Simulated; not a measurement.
# Ge2Mg2, PBE: a self-consistent calculation at fixed positions

Program: an electronic-structure code (development build), plane waves with its own PAW datasets. The cell is disordered. It was generated, and needn't be a real material.

## Input

Lengths are in Å, energies in eV and positions fractional. Keys for the starting density, mixing and convergence are left out.

```yaml
crystal:
  lattice:
    - [4.07858, 0.331229, 0.519409]
    - [-0.116415, 4.485384, 0.194483]
    - [-0.392079, 0.154191, 3.889519]
  atoms:
    - { symbol: Ge, position: [0.497527, 0.588984, 0.692546] }
    - { symbol: Ge, position: [0.10359, 0.649444, 0.190682] }
    - { symbol: Mg, position: [0.022116, 0.215502, 0.686008] }
    - { symbol: Mg, position: [0.588252, 0.034799, 0.214067] }
kpoints:
  mp_grid: { grid: [5, 4, 5], shift: [0.0, 0.0, 0.0] }
magnetization:
  spin_polarized: false
scf:
  occupations: { method: fermi_dirac }
  lower_state_search: "off"
hamiltonian:
  pseudopotentials: { kind: paw }
  xc: pbe
basis:
  ecutwfc: 420
```

## Result

- Free energy: -12437.1446 eV per cell, -3109.2862 eV per atom (its zero depends on the PAW datasets)
- Energy extrapolated to zero smearing: -12437.1201 eV per cell
- Valence electrons: 48
- k-points at the start of the run: 51
- Spin: not polarised

Electrons near each atom are the smooth valence density's integral over a sphere (radii in Å: Ge 1.40, Mg 1.40). The spheres may overlap, only waves up to 11 Å⁻¹ are summed, and the values aren't ionic charges.

| Atom | Electrons |
|---|---|
| Ge 1 | 13.09 |
| Ge 2 | 13.07 |
| Mg 3 | 9.11 |
| Mg 4 | 9.08 |

Long-wave Fourier components of the smooth valence density, as its integral over the cell times exp(-iG·r), in electrons:

| h k l | d, Å | Re | Im |
|---|---|---|---|
| 0 1 0 | 4.467 | -6.89 | 5.69 |
| 1 0 0 | 4.116 | -1.16 | -3.85 |
| 0 0 1 | 3.897 | -1.21 | -0.38 |
| 1 1 0 | 3.118 | 4.01 | 2.60 |
| 0 1 1 | 3.066 | 9.27 | -4.37 |
| 1 -1 0 | 2.944 | -5.32 | 11.4 |
| 1 0 1 | 2.865 | 1.32 | -4.66 |
| 0 1 -1 | 2.822 | -5.42 | 10.8 |
| 1 0 -1 | 2.796 | 2.79 | 2.90 |
| 1 1 1 | 2.531 | 18.9 | 20.1 |
| 1 -1 -1 | 2.393 | 2.29 | -26.2 |
| 1 1 -1 | 2.349 | -25.2 | -3.33 |
| 1 -1 1 | 2.307 | -17.0 | 17.1 |
| 0 2 0 | 2.234 | 1.05 | -19.7 |

This state isn't known to be the ground state.
